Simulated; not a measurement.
# CrF6Tl2As, BLYP: a self-consistent calculation at fixed positions

Program: an electronic-structure code (development build), plane waves with its own PAW datasets. The cell is a known structure type with other elements put in, then strained and with its atoms displaced. It was generated, and needn't be a real material.

## Input

Lengths are in Å, energies in eV and positions fractional. Keys for the starting density, mixing and convergence are left out.

```yaml
crystal:
  lattice:
    - [-0.020463, 4.133372, 3.881087]
    - [3.901727, -0.007504, 3.868129]
    - [3.957709, 4.176395, -0.063486]
  atoms:
    - { symbol: Cr, position: [0.946551, 0.985035, 0.010215] }
    - { symbol: F, position: [0.763585, 0.2123, 0.274939] }
    - { symbol: F, position: [0.240164, 0.782529, 0.206208] }
    - { symbol: F, position: [0.27862, 0.70023, 0.808118] }
    - { symbol: F, position: [0.764296, 0.251086, 0.769771] }
    - { symbol: F, position: [0.270475, 0.241169, 0.751547] }
    - { symbol: F, position: [0.711596, 0.830594, 0.259065] }
    - { symbol: Tl, position: [0.305557, 0.204996, 0.221895] }
    - { symbol: Tl, position: [0.671173, 0.809198, 0.807983] }
    - { symbol: As, position: [0.444199, 0.526446, 0.533709] }
kpoints:
  mp_grid: { grid: [4, 4, 4], shift: [0.0, 0.5, 0.0] }
magnetization:
  spin_polarized: false
scf:
  occupations: { method: fermi_dirac }
  lower_state_search: "off"
hamiltonian:
  pseudopotentials: { kind: paw }
  xc: blyp
basis:
  ecutwfc: 420
```

## Result

- Free energy: -36053.5728 eV per cell, -3605.3573 eV per atom (its zero depends on the PAW datasets)
- Energy extrapolated to zero smearing: -36053.4274 eV per cell
- Valence electrons: 97
- k-points at the start of the run: 32
- Spin: not polarised

Electrons near each atom are the smooth valence density's integral over a sphere (radii in Å: Cr 1.40, F 0.96, Tl 1.40, As 1.40). The spheres may overlap, only waves up to 11 Å⁻¹ are summed, and the values aren't ionic charges.

| Atom | Electrons |
|---|---|
| Cr 1 | 15.43 |
| F 2 | 6.73 |
| F 3 | 6.75 |
| F 4 | 6.82 |
| F 5 | 6.79 |
| F 6 | 6.79 |
| F 7 | 6.98 |
| Tl 8 | 11.34 |
| Tl 9 | 11.33 |
| As 10 | 14.57 |

Long-wave Fourier components of the smooth valence density, as its integral over the cell times exp(-iG·r), in electrons:

| h k l | d, Å | Re | Im |
|---|---|---|---|
| 0 0 1 | 4.679 | 8.08 | 1.07 |
| 1 0 0 | 4.614 | -10.3 | -0.89 |
| 0 1 0 | 4.590 | 9.70 | 1.75 |
| 1 1 1 | 4.578 | 0.22 | 3.98 |
| 1 0 1 | 4.158 | 15.7 | -0.11 |
| 0 1 1 | 3.939 | 18.2 | -5.37 |
| 1 1 0 | 3.906 | 16.0 | 8.36 |
| 1 1 2 | 2.872 | 20.6 | -0.37 |
| 0 1 -1 | 2.865 | 20.9 | 11.7 |
| 1 -1 0 | 2.848 | 15.6 | 13.8 |
| 2 1 1 | 2.829 | 18.0 | 8.44 |
| 1 0 -1 | 2.801 | 16.1 | 6.99 |
| 1 2 1 | 2.747 | 19.5 | 1.63 |
| 1 0 2 | 2.499 | -3.11 | 0.28 |

This state isn't known to be the ground state.
